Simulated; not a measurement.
# C2Nd5PrIn2, a composed functional: a self-consistent calculation at fixed positions

Program: an electronic-structure code (development build), plane waves with its own PAW datasets. The cell is a crystal's, with a point defect. It was generated, and needn't be a real material.

## Input

Lengths are in Å, energies in eV and positions fractional. Keys for the starting density, mixing and convergence are left out.

```yaml
crystal:
  lattice:
    - [5.033543, 0.113663, -5.170564]
    - [0.068834, 4.989969, -0.044829]
    - [5.009162, 0.024005, 5.146182]
  atoms:
    - { symbol: C, position: [0.011685, 0.455813, 0.495223] }
    - { symbol: C, position: [0.484552, 0.516142, 0.040673] }
    - { symbol: Nd, position: [0.251289, 0.510571, 0.241655] }
    - { symbol: Nd, position: [0.719429, 0.477649, 0.745335] }
    - { symbol: Nd, position: [0.228792, 0.564867, 0.763011] }
    - { symbol: Nd, position: [0.760808, 0.511593, 0.231145] }
    - { symbol: Nd, position: [0.996466, 0.972088, 0.495453] }
    - { symbol: Pr, position: [0.481026, 0.96882, 0.968548] }
    - { symbol: In, position: [0.002295, 0.967096, 0.008346] }
    - { symbol: In, position: [0.520747, 0.929336, 0.493177] }
kpoints:
  mp_grid: { grid: [3, 4, 3], shift: [0.0, 0.0, 0.5] }
magnetization:
  spin_polarized: false
scf:
  occupations: { method: fermi_dirac, width: 0.111 }
hamiltonian:
  pseudopotentials: { kind: paw }
  xc: { exchange: r2scan, correlation: pbe }
basis:
  ecutwfc: 500
```

## Result

- Free energy: -55383.6820 eV per cell, -5538.3682 eV per atom (its zero depends on the PAW datasets)
- Energy extrapolated to zero smearing: -55382.6762 eV per cell
- Valence electrons: 117
- k-points at the start of the run: 19
- Spin: not polarised

Electrons near each atom are the smooth valence density's integral over a sphere (radii in Å: C 1.06, Nd 1.40, Pr 1.40, In 1.40). The spheres may overlap, only waves up to 11 Å⁻¹ are summed, and the values aren't ionic charges.

| Atom | Electrons |
|---|---|
| C 1 | 3.68 |
| C 2 | 3.83 |
| Nd 3 | 11.63 |
| Nd 4 | 11.51 |
| Nd 5 | 11.61 |
| Nd 6 | 11.58 |
| Nd 7 | 11.58 |
| Pr 8 | 10.51 |
| In 9 | 11.51 |
| In 10 | 11.50 |

Long-wave Fourier components of the smooth valence density, as its integral over the cell times exp(-iG·r), in electrons:

| h k l | d, Å | Re | Im |
|---|---|---|---|
| 1 0 0 | 7.211 | 1.22 | -0.49 |
| 0 0 1 | 7.179 | 1.32 | -0.32 |
| 1 0 -1 | 5.158 | -5.15 | -0.74 |
| 1 0 1 | 5.020 | -4.63 | -5.99 |
| 0 1 0 | 4.988 | -7.77 | 13.8 |
| 1 1 0 | 4.165 | 6.46 | -2.35 |
| 0 1 1 | 4.111 | -3.41 | 1.59 |
| 0 1 -1 | 4.082 | -1.40 | -2.59 |
| 1 -1 0 | 4.042 | -2.22 | 2.86 |
| 1 1 -1 | 3.618 | 8.08 | -1.35 |
| 2 0 0 | 3.605 | 6.92 | -4.28 |
| 0 0 2 | 3.589 | 5.97 | -0.23 |
| 1 1 1 | 3.588 | 8.91 | 4.55 |
| 1 -1 -1 | 3.554 | 5.16 | 0.44 |

This state isn't known to be the ground state.
